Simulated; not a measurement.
# SrAs2H4, a composed functional: a self-consistent calculation at fixed positions

Program: an electronic-structure code (development build), plane waves with its own PAW datasets. The cell is a known structure type with other elements put in, then strained and with its atoms displaced. It was generated, and needn't be a real material.

## Input

Lengths are in Å, energies in eV and positions fractional. Keys for the starting density, mixing and convergence are left out.

```yaml
crystal:
  lattice:
    - [1.923204, 3.364953, 0.053722]
    - [-1.998072, 3.408178, 0.032317]
    - [0.064768, -2.165319, 7.097636]
  atoms:
    - { symbol: Sr, position: [0.067636, 0.963876, 0.984519] }
    - { symbol: As, position: [0.236909, 0.195705, 0.773822] }
    - { symbol: As, position: [0.861457, 0.746022, 0.285635] }
    - { symbol: H, position: [0.079242, 0.180505, 0.439768] }
    - { symbol: H, position: [0.798667, 0.887885, 0.580747] }
    - { symbol: H, position: [0.513793, 0.381673, 0.313217] }
    - { symbol: H, position: [0.563245, 0.556098, 0.668971] }
kpoints:
  mp_grid: { grid: [5, 5, 3], shift: [0.5, 0.5, 0.0] }
magnetization:
  spin_polarized: false
scf:
  occupations: { method: fermi_dirac, width: 0.1001 }
  lower_state_search: "off"
hamiltonian:
  pseudopotentials: { kind: paw }
  xc: { exchange: { slater: 0.76, rpw86: 0.24 }, correlation: lyp }
basis:
  ecutwfc: 420
```

## Result

- Free energy: -13045.9181 eV per cell, -1863.7026 eV per atom (its zero depends on the PAW datasets)
- Energy extrapolated to zero smearing: -13045.8921 eV per cell
- Valence electrons: 44
- k-points at the start of the run: 38
- Spin: not polarised

Electrons near each atom are the smooth valence density's integral over a sphere (radii in Å: Sr 1.40, As 1.40, H 0.66). The spheres may overlap, only waves up to 11 Å⁻¹ are summed, and the values aren't ionic charges.

| Atom | Electrons |
|---|---|
| Sr 1 | 8.38 |
| As 2 | 14.15 |
| As 3 | 13.82 |
| H 4 | 0.46 |
| H 5 | 0.46 |
| H 6 | 0.49 |
| H 7 | 0.44 |

Long-wave Fourier components of the smooth valence density, as its integral over the cell times exp(-iG·r), in electrons:

| h k l | d, Å | Re | Im |
|---|---|---|---|
| 0 0 1 | 7.124 | 4.90 | 1.12 |
| 0 0 2 | 3.562 | -15.1 | 9.00 |
| 0 1 0 | 3.384 | 8.25 | 1.37 |
| 1 0 0 | 3.331 | 12.1 | -4.12 |
| 1 1 -1 | 3.330 | -5.97 | -1.78 |
| 0 1 -1 | 3.260 | -13.8 | -6.80 |
| 1 1 0 | 3.251 | -12.3 | 1.19 |
| 1 0 -1 | 3.185 | -14.7 | -0.49 |
| 0 1 1 | 2.888 | 22.4 | 1.60 |
| 1 0 1 | 2.874 | 19.2 | -10.2 |
| 1 1 -2 | 2.827 | 19.5 | 2.32 |
| 1 1 1 | 2.688 | 13.8 | -3.61 |
| 0 1 -2 | 2.669 | 2.44 | -0.64 |
| 1 0 -2 | 2.613 | -2.28 | -2.79 |

This state isn't known to be the ground state.
